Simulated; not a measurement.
# Pb2Br2Au2Cl, a composed functional: a self-consistent calculation at fixed positions

Program: an electronic-structure code (development build), plane waves with its own PAW datasets. The cell is a crystal's, with a point defect. It was generated, and needn't be a real material.

## Input

Lengths are in Å, energies in eV and positions fractional. Keys for the starting density, mixing and convergence are left out.

```yaml
crystal:
  lattice:
    - [4.346921, 0.039936, 0.044801]
    - [0.039936, 4.857254, -0.164828]
    - [0.081349, -0.299293, 8.777983]
  atoms:
    - { symbol: Pb, position: [0.995598, 0.501552, 0.18978] }
    - { symbol: Pb, position: [0.491629, 0.998659, 0.810685] }
    - { symbol: Br, position: [0.996931, 0.49013, 0.65192] }
    - { symbol: Br, position: [0.493069, 0.995384, 0.34913] }
    - { symbol: Au, position: [0.493654, 0.505548, 0.998377] }
    - { symbol: Au, position: [0.993585, 0.996062, 0.005609] }
    - { symbol: Cl, position: [0.054139, 0.973794, 0.510069] }
kpoints:
  mp_grid: { grid: [3, 3, 1], shift: [0, 0, 0] }
magnetization:
  spin_polarized: false
scf:
  occupations: { method: fermi_dirac, width: 0.0699 }
hamiltonian:
  pseudopotentials: { kind: paw }
  xc: { preset: r2scan0, exx: 0.394 }
basis:
  ecutwfc: 500
```

## Result

The hybrid ran on the mesh above. Its free energy and density were then corrected to a 4×4×2 mesh, by adding the change that an r2SCAN run showed between the two meshes.

- Free energy: -56816.5553 eV per cell, -8116.6508 eV per atom (its zero depends on the PAW datasets)
- Valence electrons: 87
- k-points at the start of the run: 5
- Spin: not polarised

Electrons near each atom are the smooth valence density's integral over a sphere (radii in Å: Pb 1.40, Br 1.40, Au 1.40, Cl 1.28). The spheres may overlap, only waves up to 11 Å⁻¹ are summed, and the values aren't ionic charges.

| Atom | Electrons |
|---|---|
| Pb 1 | 11.93 |
| Pb 2 | 11.88 |
| Br 3 | 6.07 |
| Br 4 | 6.01 |
| Au 5 | 17.91 |
| Au 6 | 17.91 |
| Cl 7 | 6.21 |

Long-wave Fourier components of the smooth valence density, as its integral over the cell times exp(-iG·r), in electrons:

| h k l | d, Å | Re | Im |
|---|---|---|---|
| 0 0 1 | 8.761 | 31.3 | 0.03 |
| 0 1 0 | 4.848 | 5.08 | 1.81 |
| 0 0 2 | 4.381 | 17.5 | -1.47 |
| 0 1 -1 | 4.370 | -5.14 | -10.4 |
| 1 0 0 | 4.346 | 4.91 | -2.02 |
| 0 1 1 | 4.125 | -4.32 | 10.5 |
| 1 0 1 | 3.925 | -3.82 | -9.22 |
| 1 0 -1 | 3.862 | -4.95 | 12.1 |
| 0 1 -2 | 3.367 | 4.18 | -15.0 |
| 1 1 0 | 3.266 | 6.33 | -0.96 |
| 1 -1 0 | 3.207 | 5.85 | -1.31 |
| 0 1 2 | 3.145 | 3.49 | 16.3 |
| 1 0 2 | 3.117 | 3.69 | -18.8 |
| 1 1 -1 | 3.091 | 17.9 | 1.61 |

This state isn't known to be the ground state.
